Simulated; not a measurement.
# Fe10Si6, PBE: a self-consistent calculation at fixed positions

Program: an electronic-structure code (development build), plane waves with its own PAW datasets. The cell matches entry 9015104 of the Crystallography Open Database, at 0.990 times its volume per atom.

## Input

Lengths are in Å, energies in eV and positions fractional. Keys for the starting density, mixing and convergence are left out.

```yaml
crystal:
  lattice:
    - [6.70444141, 0.0, 0.0]
    - [-3.35222071, 5.80621747, 0.0]
    - [0.0, 0.0, 4.67876874]
  atoms:
    - { symbol: Fe, position: [0.33333, 0.66667, 0.0] }
    - { symbol: Fe, position: [0.66666, 0.33333, 0.5] }
    - { symbol: Fe, position: [0.66667, 0.33333, 0.0] }
    - { symbol: Fe, position: [0.33334, 0.66667, 0.5] }
    - { symbol: Fe, position: [0.2326, 0.0, 0.25] }
    - { symbol: Fe, position: [0.2326, 0.2326, 0.75] }
    - { symbol: Fe, position: [0.0, 0.2326, 0.25] }
    - { symbol: Fe, position: [0.7674, 0.0, 0.75] }
    - { symbol: Fe, position: [0.7674, 0.7674, 0.25] }
    - { symbol: Fe, position: [0.0, 0.7674, 0.75] }
    - { symbol: Si, position: [0.597, 0.0, 0.25] }
    - { symbol: Si, position: [0.597, 0.597, 0.75] }
    - { symbol: Si, position: [0.0, 0.597, 0.25] }
    - { symbol: Si, position: [0.403, 0.0, 0.75] }
    - { symbol: Si, position: [0.403, 0.403, 0.25] }
    - { symbol: Si, position: [0.0, 0.403, 0.75] }
kpoints:
  mp_grid: { grid: [3, 3, 4], shift: [0.0, 0.0, 0.0] }
magnetization:
  spin_polarized: true
scf:
  occupations: { method: methfessel_paxton, width: 0.0223 }
hamiltonian:
  pseudopotentials: { kind: paw }
  xc: pbe
basis:
  ecutwfc: 420
```

## Result

- Free energy: -48625.6142 eV per cell, -3039.1009 eV per atom (its zero depends on the PAW datasets)
- Energy extrapolated to zero smearing: -48625.6140 eV per cell
- Valence electrons: 184
- k-points at the start of the run: 19 (the crystal's symmetry wasn't imposed)
- Spin: collinear
- Total spin moment of the cell: about 15.0 μB

Electrons near each atom are the smooth valence density's integral over a sphere (radii in Å: Fe 1.40, Si 1.40). The spheres may overlap, only waves up to 11 Å⁻¹ are summed, and the values aren't ionic charges. The spin moments are the program's own, from other spheres that don't overlap.

| Atom | Electrons | Spin moment, μB |
|---|---|---|
| Fe 1 | 16.57 | 1.23 |
| Fe 2 | 16.57 | 1.23 |
| Fe 3 | 16.57 | 1.23 |
| Fe 4 | 16.57 | 1.23 |
| Fe 5 | 15.91 | 1.82 |
| Fe 6 | 15.91 | 1.82 |
| Fe 7 | 15.91 | 1.82 |
| Fe 8 | 15.91 | 1.82 |
| Fe 9 | 15.91 | 1.82 |
| Fe 10 | 15.91 | 1.82 |
| Si 11 | 4.12 | -0.08 |
| Si 12 | 4.12 | -0.08 |
| Si 13 | 4.12 | -0.08 |
| Si 14 | 4.12 | -0.08 |
| Si 15 | 4.12 | -0.08 |
| Si 16 | 4.12 | -0.08 |

Long-wave Fourier components of the smooth valence density, as its integral over the cell times exp(-iG·r), in electrons:

| h k l | d, Å | Re | Im |
|---|---|---|---|
| 0 1 0 | 5.806 | 2.67 | 0.00 |
| 1 -1 0 | 5.806 | 2.67 | 0.00 |
| 1 0 0 | 5.806 | 2.67 | 0.00 |
| 1 -2 0 | 3.352 | 26.7 | 0.00 |
| 1 1 0 | 3.352 | 26.7 | 0.00 |
| 2 -1 0 | 3.352 | 26.7 | 0.00 |
| 0 2 0 | 2.903 | -40.7 | 0.00 |
| 2 -2 0 | 2.903 | -40.7 | 0.00 |
| 2 0 0 | 2.903 | -40.7 | 0.00 |
| 1 -2 1 | 2.725 | -34.9 | 0.00 |
| 1 -2 -1 | 2.725 | 34.9 | 0.00 |
| 1 1 1 | 2.725 | -34.9 | 0.00 |
| 1 1 -1 | 2.725 | 34.9 | 0.00 |
| 2 -1 1 | 2.725 | 34.9 | 0.00 |

This state isn't known to be the ground state.
